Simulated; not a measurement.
# Zr4Pd2, r2SCAN: a self-consistent calculation at fixed positions

Program: an electronic-structure code (development build), plane waves with its own PAW datasets. The cell is disordered. It was generated, and needn't be a real material.

## Input

Lengths are in Å, energies in eV and positions fractional. Keys for the starting density, mixing and convergence are left out.

```yaml
crystal:
  lattice:
    - [5.445403, -0.310909, 0.471144]
    - [-0.982448, 4.802437, 0.241241]
    - [-0.26655, -0.037404, 4.957458]
  atoms:
    - { symbol: Zr, position: [0.340811, 0.86146, 0.415282] }
    - { symbol: Zr, position: [0.990804, 0.753341, 0.920642] }
    - { symbol: Zr, position: [0.664777, 0.175894, 0.974138] }
    - { symbol: Zr, position: [0.088824, 0.283578, 0.583718] }
    - { symbol: Pd, position: [0.454984, 0.620457, 0.886722] }
    - { symbol: Pd, position: [0.655536, 0.445801, 0.479312] }
kpoints:
  mp_grid: { grid: [4, 4, 4], shift: [0.5, 0.5, 0.5] }
magnetization:
  spin_polarized: false
scf:
  occupations: { method: methfessel_paxton, width: 0.0325 }
  lower_state_search: "off"
hamiltonian:
  pseudopotentials: { kind: paw }
  xc: r2scan
basis:
  ecutwfc: 500
```

## Result

- Free energy: -30750.9477 eV per cell, -5125.1580 eV per atom (its zero depends on the PAW datasets)
- Energy extrapolated to zero smearing: -30750.9477 eV per cell
- Valence electrons: 84
- k-points at the start of the run: 32
- Spin: not polarised

Electrons near each atom are the smooth valence density's integral over a sphere (radii in Å: Zr 1.40, Pd 1.40). The spheres may overlap, only waves up to 11 Å⁻¹ are summed, and the values aren't ionic charges.

| Atom | Electrons |
|---|---|
| Zr 1 | 10.12 |
| Zr 2 | 10.09 |
| Zr 3 | 10.15 |
| Zr 4 | 10.16 |
| Pd 5 | 17.58 |
| Pd 6 | 17.43 |

Long-wave Fourier components of the smooth valence density, as the integral over the cell of the density times exp(-iG·r), in electrons:

| h k l | d, Å | Re | Im |
|---|---|---|---|
| 1 0 0 | 5.294 | -16.2 | 4.32 |
| 0 0 1 | 4.952 | -2.37 | 13.8 |
| 0 1 0 | 4.742 | -17.1 | 4.32 |
| 1 -1 0 | 4.082 | -1.76 | -3.52 |
| 1 0 1 | 3.706 | -0.05 | 1.96 |
| 0 1 1 | 3.538 | 2.99 | 5.36 |
| 1 0 -1 | 3.534 | -3.04 | 0.49 |
| 0 1 -1 | 3.322 | 8.01 | 18.5 |
| 1 -1 -1 | 3.177 | 8.16 | 2.38 |
| 1 1 0 | 3.158 | 21.2 | -11.7 |
| 1 -1 1 | 3.123 | -9.16 | 16.3 |
| 1 1 1 | 2.752 | 1.62 | 22.2 |
| 2 0 0 | 2.647 | 7.67 | -7.82 |
| 2 -1 0 | 2.609 | 13.8 | -3.66 |

This state isn't known to be the ground state.
